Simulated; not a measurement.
# K4Zr2, PBE: a self-consistent calculation at fixed positions

Program: an electronic-structure code (development build), plane waves with its own PAW datasets. The cell is a slab in vacuum. It was generated, and needn't be a real material.

## Input

Lengths are in Å, energies in eV and positions fractional. Keys for the starting density, mixing and convergence are left out.

```yaml
crystal:
  lattice:
    - [6.40885, 0.0, 0.0]
    - [-3.128825, -8.769159, 0.0]
    - [0.0, 0.0, 19.65421333]
  atoms:
    - { symbol: K, position: [0.567317, 0.395238, 0.56752276] }
    - { symbol: K, position: [0.860302, 0.965129, 0.52923333] }
    - { symbol: Zr, position: [0.726791, 0.675008, 0.43247724] }
    - { symbol: Zr, position: [0.460114, 0.118801, 0.47463331] }
    - { symbol: K, position: [0.227411, 0.689047, 0.52871896] }
    - { symbol: K, position: [0.091149, 0.406894, 0.43623168] }
kpoints:
  mp_grid: { grid: [3, 2, 1], shift: [0.0, 0.0, 0.0] }
magnetization:
  spin_polarized: false
scf:
  occupations: { method: fermi_dirac }
  lower_state_search: "off"
hamiltonian:
  pseudopotentials: { kind: paw }
  xc: pbe
efield:
  axis: 3
  dipole_correction: true
  amplitude: -0.089
basis:
  ecutwfc: 420
```

## Result

- Free energy: -14507.4897 eV per cell, -2417.9150 eV per atom (its zero depends on the PAW datasets)
- Energy extrapolated to zero smearing: -14507.1310 eV per cell
- Valence electrons: 60
- k-points at the start of the run: 4
- Spin: not polarised

Electrons near each atom are the smooth valence density's integral over a sphere (radii in Å: K 1.40, Zr 1.40). The spheres may overlap, only waves up to 11 Å⁻¹ are summed, and the values aren't ionic charges.

| Atom | Electrons |
|---|---|
| K 1 | 7.87 |
| K 2 | 7.87 |
| Zr 3 | 9.82 |
| Zr 4 | 9.82 |
| K 5 | 7.85 |
| K 6 | 7.83 |

Long-wave Fourier components of the smooth valence density, as its integral over the cell times exp(-iG·r), in electrons:

| h k l | d, Å | Re | Im |
|---|---|---|---|
| 0 0 1 | 19.654 | -55.9 | -3.32 |
| 0 0 2 | 9.827 | 45.0 | 5.56 |
| 0 1 0 | 8.769 | -5.20 | 2.16 |
| 0 1 1 | 8.008 | 5.25 | -0.35 |
| 0 1 -1 | 8.008 | 2.44 | -3.65 |
| 0 0 3 | 6.551 | -30.4 | -6.08 |
| 0 1 2 | 6.543 | -2.24 | -1.25 |
| 0 1 -2 | 6.543 | 1.74 | 4.48 |
| 1 0 0 | 6.036 | -5.67 | 4.64 |
| 1 -1 0 | 6.003 | 3.09 | -4.80 |
| 1 0 1 | 5.770 | 6.23 | -5.88 |
| 1 0 -1 | 5.770 | 4.35 | -1.80 |
| 1 -1 1 | 5.741 | -0.69 | 3.85 |
| 1 -1 -1 | 5.741 | -3.88 | 4.89 |

This state isn't known to be the ground state.
